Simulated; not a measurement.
# CoPt2Cr, a composed functional: a self-consistent calculation at fixed positions

Program: an electronic-structure code (development build), plane waves with its own PAW datasets. The cell matches entry 1525473 of the Crystallography Open Database, at 1.023 times its volume per atom.

## Input

Lengths are in Å, energies in eV and positions fractional. Keys for the starting density, mixing and convergence are left out.

```yaml
crystal:
  lattice:
    - [3.847518, 0.0, 0.0]
    - [0.0, 3.847518, 0.0]
    - [0.0, 0.0, 3.773973]
  atoms:
    - { symbol: Co, position: [0.5, 0.5, 0.0] }
    - { symbol: Pt, position: [0.0, 0.5, 0.5] }
    - { symbol: Pt, position: [0.5, 0.0, 0.5] }
    - { symbol: Cr, position: [0.0, 0.0, 0.0] }
kpoints:
  mp_grid: { grid: [5, 5, 5], shift: [0.0, 0.0, 0.0] }
magnetization:
  spin_polarized: false
scf:
  occupations: { method: fermi_dirac }
  lower_state_search: "off"
hamiltonian:
  pseudopotentials: { kind: paw }
  xc: { exchange: r2scan, correlation: pbe }
basis:
  ecutwfc: 500
```

## Result

- Free energy: -33582.2448 eV per cell, -8395.5612 eV per atom (its zero depends on the PAW datasets)
- Energy extrapolated to zero smearing: -33582.1065 eV per cell
- Valence electrons: 67
- k-points at the start of the run: 18
- Spin: not polarised

Electrons near each atom are the smooth valence density's integral over a sphere (radii in Å: Co 1.39, Pt 1.40, Cr 1.40). The spheres may overlap, only waves up to 11 Å⁻¹ are summed, and the values aren't ionic charges.

| Atom | Electrons |
|---|---|
| Co 1 | 16.72 |
| Pt 2 | 17.19 |
| Pt 3 | 17.19 |
| Cr 4 | 13.40 |

Long-wave Fourier components of the smooth valence density, as its integral over the cell times exp(-iG·r), in electrons:

| h k l | d, Å | Re | Im |
|---|---|---|---|
| 0 1 0 | 3.848 | -3.29 | 0.00 |
| 1 0 0 | 3.848 | -3.29 | 0.00 |
| 0 0 1 | 3.774 | -1.28 | 0.00 |
| 1 1 0 | 2.721 | 0.96 | 0.00 |
| 1 -1 0 | 2.721 | 0.96 | 0.00 |
| 0 1 1 | 2.694 | -3.25 | 0.00 |
| 0 1 -1 | 2.694 | -3.25 | 0.00 |
| 1 0 1 | 2.694 | -3.25 | 0.00 |
| 1 0 -1 | 2.694 | -3.25 | 0.00 |
| 1 1 1 | 2.207 | 32.5 | 0.00 |
| 1 1 -1 | 2.207 | 32.5 | 0.00 |
| 1 -1 1 | 2.207 | 32.5 | 0.00 |
| 1 -1 -1 | 2.207 | 32.5 | 0.00 |
| 0 2 0 | 1.924 | 27.4 | 0.00 |

This state isn't known to be the ground state.
